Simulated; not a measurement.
# Ag2V4H8, r2SCAN: a self-consistent calculation at fixed positions

Program: an electronic-structure code (development build), plane waves with its own PAW datasets. The cell is a known structure type with other elements put in, then strained and with its atoms displaced. It was generated, and needn't be a real material.

## Input

Lengths are in Å, energies in eV and positions fractional. Keys for the starting density, mixing and convergence are left out.

```yaml
crystal:
  lattice:
    - [0.008539, 4.21462, 4.251969]
    - [4.206672, 0.011695, 4.248813]
    - [4.180302, 4.185094, 0.038065]
  atoms:
    - { symbol: Ag, position: [0.017036, 0.997512, 0.01832] }
    - { symbol: Ag, position: [0.245783, 0.248925, 0.246586] }
    - { symbol: V, position: [0.657332, 0.627414, 0.627674] }
    - { symbol: V, position: [0.118784, 0.684545, 0.560756] }
    - { symbol: V, position: [0.573527, 0.683414, 0.114831] }
    - { symbol: V, position: [0.623096, 0.138227, 0.653902] }
    - { symbol: H, position: [0.389881, 0.399222, 0.362976] }
    - { symbol: H, position: [0.434941, 0.847686, 0.875854] }
    - { symbol: H, position: [0.408933, 0.368799, 0.804802] }
    - { symbol: H, position: [0.87446, 0.413407, 0.865879] }
    - { symbol: H, position: [0.828773, 0.419354, 0.347661] }
    - { symbol: H, position: [0.90081, 0.845738, 0.831525] }
    - { symbol: H, position: [0.404811, 0.854982, 0.363102] }
    - { symbol: H, position: [0.889972, 0.863773, 0.418447] }
kpoints:
  mp_grid: { grid: [4, 4, 4], shift: [0.5, 0.0, 0.0] }
magnetization:
  spin_polarized: false
scf:
  occupations: { method: fermi_dirac }
  lower_state_search: "off"
hamiltonian:
  pseudopotentials: { kind: paw }
  xc: r2scan
basis:
  ecutwfc: 500
```

## Result

- Free energy: -27000.1176 eV per cell, -1928.5798 eV per atom (its zero depends on the PAW datasets)
- Energy extrapolated to zero smearing: -27000.0021 eV per cell
- Valence electrons: 98
- k-points at the start of the run: 32
- Spin: not polarised

Electrons near each atom are the smooth valence density's integral over a sphere (radii in Å: Ag 1.40, V 1.40, H 0.66). The spheres may overlap, only waves up to 11 Å⁻¹ are summed, and the values aren't ionic charges.

| Atom | Electrons |
|---|---|
| Ag 1 | 17.97 |
| Ag 2 | 17.96 |
| V 3 | 11.92 |
| V 4 | 12.20 |
| V 5 | 12.22 |
| V 6 | 12.06 |
| H 7 | 0.65 |
| H 8 | 0.75 |
| H 9 | 0.71 |
| H 10 | 0.65 |
| H 11 | 0.64 |
| H 12 | 0.67 |
| H 13 | 0.70 |
| H 14 | 0.76 |

Long-wave Fourier components of the smooth valence density, as its integral over the cell times exp(-iG·r), in electrons:

| h k l | d, Å | Re | Im |
|---|---|---|---|
| 1 1 1 | 4.877 | -0.70 | -3.94 |
| 1 0 0 | 4.864 | 0.61 | -3.28 |
| 0 1 0 | 4.860 | 6.36 | 4.08 |
| 0 0 1 | 4.819 | 0.44 | -4.10 |
| 1 1 0 | 4.231 | 1.34 | -2.24 |
| 1 0 1 | 4.194 | -12.8 | -5.22 |
| 0 1 1 | 4.189 | 5.56 | -2.73 |
| 2 1 1 | 2.993 | 25.0 | 0.29 |
| 1 2 1 | 2.989 | 25.1 | -2.10 |
| 1 -1 0 | 2.970 | 24.0 | -2.15 |
| 1 0 -1 | 2.965 | 25.8 | 0.88 |
| 0 1 -1 | 2.964 | 23.5 | -1.93 |
| 1 1 2 | 2.957 | 23.4 | -1.65 |
| 2 2 1 | 2.559 | 15.8 | -28.9 |

This state isn't known to be the ground state.
